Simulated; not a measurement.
# O6Ti2Co2, PBE: a self-consistent calculation at fixed positions

Program: an electronic-structure code (development build), plane waves with its own PAW datasets. The cell is strained, with displaced atoms. It was generated, and needn't be a real material.

## Input

Lengths are in Å, energies in eV and positions fractional. Keys for the starting density, mixing and convergence are left out.

```yaml
crystal:
  lattice:
    - [2.316307, -4.477731, -0.012612]
    - [-0.004077, 2.827335, -4.139277]
    - [3.173121, 4.491415, 0.027298]
  atoms:
    - { symbol: O, position: [0.489757, 0.712064, 0.636418] }
    - { symbol: O, position: [0.282076, 0.136325, 0.638991] }
    - { symbol: O, position: [0.869212, 0.514191, 0.640285] }
    - { symbol: O, position: [0.514035, 0.291574, 0.358943] }
    - { symbol: O, position: [0.716185, 0.856921, 0.364297] }
    - { symbol: O, position: [0.125497, 0.482693, 0.346973] }
    - { symbol: Ti, position: [0.15681, 0.842643, 0.453054] }
    - { symbol: Ti, position: [0.853912, 0.156684, 0.54332] }
    - { symbol: Co, position: [0.350297, 0.652427, 0.051159] }
    - { symbol: Co, position: [0.64075, 0.355224, 0.947658] }
kpoints:
  mp_grid: { grid: [4, 4, 4], shift: [0.5, 0.5, 0.0] }
magnetization:
  spin_polarized: false
scf:
  occupations: { method: fermi_dirac }
  lower_state_search: "off"
hamiltonian:
  pseudopotentials: { kind: paw }
  xc: pbe
basis:
  ecutwfc: 420
```

## Result

- Free energy: -18649.3971 eV per cell, -1864.9397 eV per atom (its zero depends on the PAW datasets)
- Energy extrapolated to zero smearing: -18649.1905 eV per cell
- Valence electrons: 94
- k-points at the start of the run: 32
- Spin: not polarised

Electrons near each atom are the smooth valence density's integral over a sphere (radii in Å: O 0.95, Ti 1.40, Co 1.39). The spheres may overlap, only waves up to 11 Å⁻¹ are summed, and the values aren't ionic charges.

| Atom | Electrons |
|---|---|
| O 1 | 5.74 |
| O 2 | 5.71 |
| O 3 | 5.72 |
| O 4 | 5.71 |
| O 5 | 5.71 |
| O 6 | 5.74 |
| Ti 7 | 12.52 |
| Ti 8 | 12.57 |
| Co 9 | 16.42 |
| Co 10 | 16.40 |

Long-wave Fourier components of the smooth valence density, as the integral over the cell of the density times exp(-iG·r), in electrons:

| h k l | d, Å | Re | Im |
|---|---|---|---|
| 0 0 1 | 4.666 | -10.3 | -0.39 |
| 1 0 0 | 4.165 | -12.5 | -0.62 |
| 1 -1 -1 | 4.158 | -11.7 | -1.25 |
| 0 1 0 | 4.151 | -13.4 | 0.48 |
| 1 0 -1 | 3.713 | -13.4 | -0.25 |
| 1 -1 0 | 3.693 | -11.9 | -0.31 |
| 0 1 1 | 3.686 | -12.4 | 0.36 |
| 1 -1 -2 | 2.730 | -24.8 | -0.51 |
| 0 1 -1 | 2.728 | -25.0 | 0.01 |
| 1 0 1 | 2.725 | -25.5 | -0.87 |
| 2 -1 -1 | 2.521 | 24.6 | 0.99 |
| 1 1 0 | 2.515 | 24.7 | -0.69 |
| 1 -2 -1 | 2.506 | 25.3 | 1.08 |
| 1 0 -2 | 2.362 | 3.27 | 0.46 |

This state isn't known to be the ground state. Spin polarisation was switched off, and a magnetic state may lie much lower.
